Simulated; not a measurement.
# SeEu, PBE: a self-consistent calculation at fixed positions

Program: an electronic-structure code (development build), plane waves with its own PAW datasets. The cell is a known structure type with other elements put in, then strained and with its atoms displaced. It was generated, and needn't be a real material.

## Input

Lengths are in Å, energies in eV and positions fractional. Keys for the starting density, mixing and convergence are left out.

```yaml
crystal:
  lattice:
    - [0.00502, 2.91876, 2.964881]
    - [2.972845, -0.021586, 2.991488]
    - [3.031827, 3.004348, -0.080568]
  atoms:
    - { symbol: Se, position: [0.489123, 0.489808, 0.495248] }
    - { symbol: Eu, position: [0.925648, 0.988027, 0.050446] }
kpoints:
  mp_grid: { grid: [5, 5, 5], shift: [0.5, 0.5, 0.5] }
magnetization:
  spin_polarized: false
scf:
  occupations: { method: fermi_dirac }
  lower_state_search: "off"
hamiltonian:
  pseudopotentials: { kind: paw }
  xc: pbe
basis:
  ecutwfc: 420
```

## Result

- Free energy: -14232.7964 eV per cell, -7116.3982 eV per atom (its zero depends on the PAW datasets)
- Energy extrapolated to zero smearing: -14232.3687 eV per cell
- Valence electrons: 33
- k-points at the start of the run: 63
- Spin: not polarised

Electrons near each atom are the smooth valence density's integral over a sphere (radii in Å: Se 1.40, Eu 1.40). The spheres may overlap, only waves up to 11 Å⁻¹ are summed, and the values aren't ionic charges.

| Atom | Electrons |
|---|---|
| Se 1 | 15.18 |
| Eu 2 | 14.78 |

Long-wave Fourier components of the smooth valence density, as its integral over the cell times exp(-iG·r), in electrons:

| h k l | d, Å | Re | Im |
|---|---|---|---|
| 0 0 1 | 3.547 | -1.59 | -3.82 |
| 0 1 0 | 3.455 | -1.09 | 0.05 |
| 1 1 1 | 3.423 | -1.21 | 0.49 |
| 1 0 0 | 3.414 | -2.22 | 4.05 |
| 1 1 0 | 3.017 | 19.2 | 6.45 |
| 0 1 1 | 2.999 | 20.2 | -1.28 |
| 1 0 1 | 2.970 | 20.2 | 2.49 |
| 0 1 -1 | 2.155 | 14.5 | 2.82 |
| 1 0 -1 | 2.146 | 13.0 | 4.98 |
| 1 1 2 | 2.133 | 14.6 | 0.98 |
| 1 2 1 | 2.109 | 14.1 | 3.74 |
| 1 -1 0 | 2.089 | 14.0 | 2.46 |
| 2 1 1 | 2.080 | 12.7 | 5.88 |
| 1 1 -1 | 1.846 | -3.66 | 3.22 |

This state isn't known to be the ground state.
